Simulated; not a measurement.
# Ni2Ru2, PBEsol: a self-consistent calculation at fixed positions

Program: an electronic-structure code (development build), plane waves with its own PAW datasets. The cell is a known structure type with other elements put in, then strained and with its atoms displaced. It was generated, and needn't be a real material.

## Input

Lengths are in Å, energies in eV and positions fractional. Keys for the starting density, mixing and convergence are left out.

```yaml
crystal:
  lattice:
    - [1.566369, 2.879937, 0.014696]
    - [-1.528137, 2.857864, -0.036512]
    - [0.070631, -0.017373, 4.395533]
  atoms:
    - { symbol: Ni, position: [0.017852, 0.990692, 0.998052] }
    - { symbol: Ni, position: [0.985371, 0.015169, 0.495687] }
    - { symbol: Ru, position: [0.331766, 0.349404, 0.248154] }
    - { symbol: Ru, position: [0.66998, 0.666902, 0.741418] }
kpoints:
  mp_grid: { grid: [7, 7, 4], shift: [0.0, 0.5, 0.0] }
magnetization:
  spin_polarized: false
scf:
  occupations: { method: fermi_dirac }
  lower_state_search: "off"
hamiltonian:
  pseudopotentials: { kind: paw }
  xc: pbesol
basis:
  ecutwfc: 420
```

## Result

- Free energy: -23233.4530 eV per cell, -5808.3632 eV per atom (its zero depends on the PAW datasets)
- Energy extrapolated to zero smearing: -23233.3546 eV per cell
- Valence electrons: 68
- k-points at the start of the run: 99
- Spin: not polarised

Electrons near each atom are the smooth valence density's integral over a sphere (radii in Å: Ni 1.38, Ru 1.40). The spheres may overlap, only waves up to 11 Å⁻¹ are summed, and the values aren't ionic charges.

| Atom | Electrons |
|---|---|
| Ni 1 | 20.25 |
| Ni 2 | 20.45 |
| Ru 3 | 16.58 |
| Ru 4 | 16.55 |

Long-wave Fourier components of the smooth valence density, as its integral over the cell times exp(-iG·r), in electrons:

| h k l | d, Å | Re | Im |
|---|---|---|---|
| 0 0 1 | 4.394 | -0.52 | -0.25 |
| 1 1 0 | 2.869 | 17.9 | -0.26 |
| 1 0 0 | 2.739 | 17.2 | -0.21 |
| 0 1 0 | 2.707 | 16.2 | 0.01 |
| 1 1 -1 | 2.411 | -13.3 | 0.77 |
| 1 1 1 | 2.393 | 13.5 | -1.11 |
| 1 0 1 | 2.351 | -12.7 | -2.93 |
| 0 1 -1 | 2.339 | 12.5 | 0.94 |
| 1 0 -1 | 2.298 | 12.6 | -2.68 |
| 0 1 1 | 2.272 | -11.7 | 1.82 |
| 0 0 2 | 2.197 | 9.19 | 0.01 |
| 1 1 -2 | 1.751 | 22.9 | -1.80 |
| 1 1 2 | 1.737 | 22.1 | 0.23 |
| 1 0 2 | 1.735 | 22.7 | 0.81 |

This state isn't known to be the ground state.
